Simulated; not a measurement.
# Sr4Zn4As6, r2SCAN: a self-consistent calculation at fixed positions

Program: an electronic-structure code (development build), plane waves with its own PAW datasets. The cell is strained, with displaced atoms. It was generated, and needn't be a real material.

## Input

Lengths are in Å, energies in eV and positions fractional. Keys for the starting density, mixing and convergence are left out.

```yaml
crystal:
  lattice:
    - [0.034608, 4.390326, 0.054861]
    - [8.376198, -2.129547, 0.036453]
    - [-1.128668, 2.06312, -9.803577]
  atoms:
    - { symbol: Sr, position: [0.276575, 0.870524, 0.323717] }
    - { symbol: Sr, position: [0.750006, 0.118456, 0.659181] }
    - { symbol: Sr, position: [0.411055, 0.748181, 0.957158] }
    - { symbol: Sr, position: [0.608757, 0.252415, 0.038379] }
    - { symbol: Zn, position: [0.028714, 0.778114, 0.698124] }
    - { symbol: Zn, position: [0.939907, 0.232838, 0.313903] }
    - { symbol: Zn, position: [0.385439, 0.47876, 0.660799] }
    - { symbol: Zn, position: [0.583658, 0.532895, 0.371776] }
    - { symbol: As, position: [0.081963, 0.010504, 0.874696] }
    - { symbol: As, position: [0.868734, 0.968548, 0.13389] }
    - { symbol: As, position: [0.156245, 0.515961, 0.214219] }
    - { symbol: As, position: [0.882509, 0.476028, 0.778096] }
    - { symbol: As, position: [0.391788, 0.22057, 0.457099] }
    - { symbol: As, position: [0.63538, 0.775429, 0.535575] }
kpoints:
  mp_grid: { grid: [4, 2, 2], shift: [0.5, 0.0, 0.5] }
magnetization:
  spin_polarized: false
scf:
  occupations: { method: fermi_dirac }
  lower_state_search: "off"
hamiltonian:
  pseudopotentials: { kind: paw }
  xc: r2scan
basis:
  ecutwfc: 500
```

## Result

- Free energy: -56722.6946 eV per cell, -4051.6210 eV per atom (its zero depends on the PAW datasets)
- Energy extrapolated to zero smearing: -56722.6910 eV per cell
- Valence electrons: 178
- k-points at the start of the run: 8
- Spin: not polarised

Electrons near each atom are the smooth valence density's integral over a sphere (radii in Å: Sr 1.40, Zn 1.40, As 1.40). The spheres may overlap, only waves up to 11 Å⁻¹ are summed, and the values aren't ionic charges.

| Atom | Electrons |
|---|---|
| Sr 1 | 8.09 |
| Sr 2 | 8.05 |
| Sr 3 | 7.98 |
| Sr 4 | 7.97 |
| Zn 5 | 11.16 |
| Zn 6 | 11.13 |
| Zn 7 | 11.19 |
| Zn 8 | 11.12 |
| As 9 | 14.13 |
| As 10 | 14.11 |
| As 11 | 14.07 |
| As 12 | 14.17 |
| As 13 | 14.12 |
| As 14 | 14.15 |

Long-wave Fourier components of the smooth valence density, as its integral over the cell times exp(-iG·r), in electrons:

| h k l | d, Å | Re | Im |
|---|---|---|---|
| 0 0 1 | 9.820 | -16.2 | 0.44 |
| 0 1 0 | 8.329 | -2.20 | 2.35 |
| 0 1 -1 | 6.777 | 27.0 | 2.45 |
| 0 1 1 | 5.998 | 2.63 | -0.01 |
| 0 0 2 | 4.910 | -17.6 | 1.71 |
| 0 1 -2 | 4.478 | 11.2 | -0.51 |
| 1 0 0 | 4.209 | 8.67 | 3.54 |
| 0 2 0 | 4.165 | 11.1 | 3.68 |
| 1 -1 1 | 4.142 | 6.88 | 3.13 |
| 1 -1 0 | 4.130 | 14.2 | 6.68 |
| 1 0 1 | 4.114 | 20.2 | 4.20 |
| 0 1 2 | 4.019 | 33.4 | -0.78 |
| 0 2 -1 | 4.016 | 28.2 | 1.62 |
| 0 2 1 | 3.675 | 21.9 | 6.52 |

This state isn't known to be the ground state.
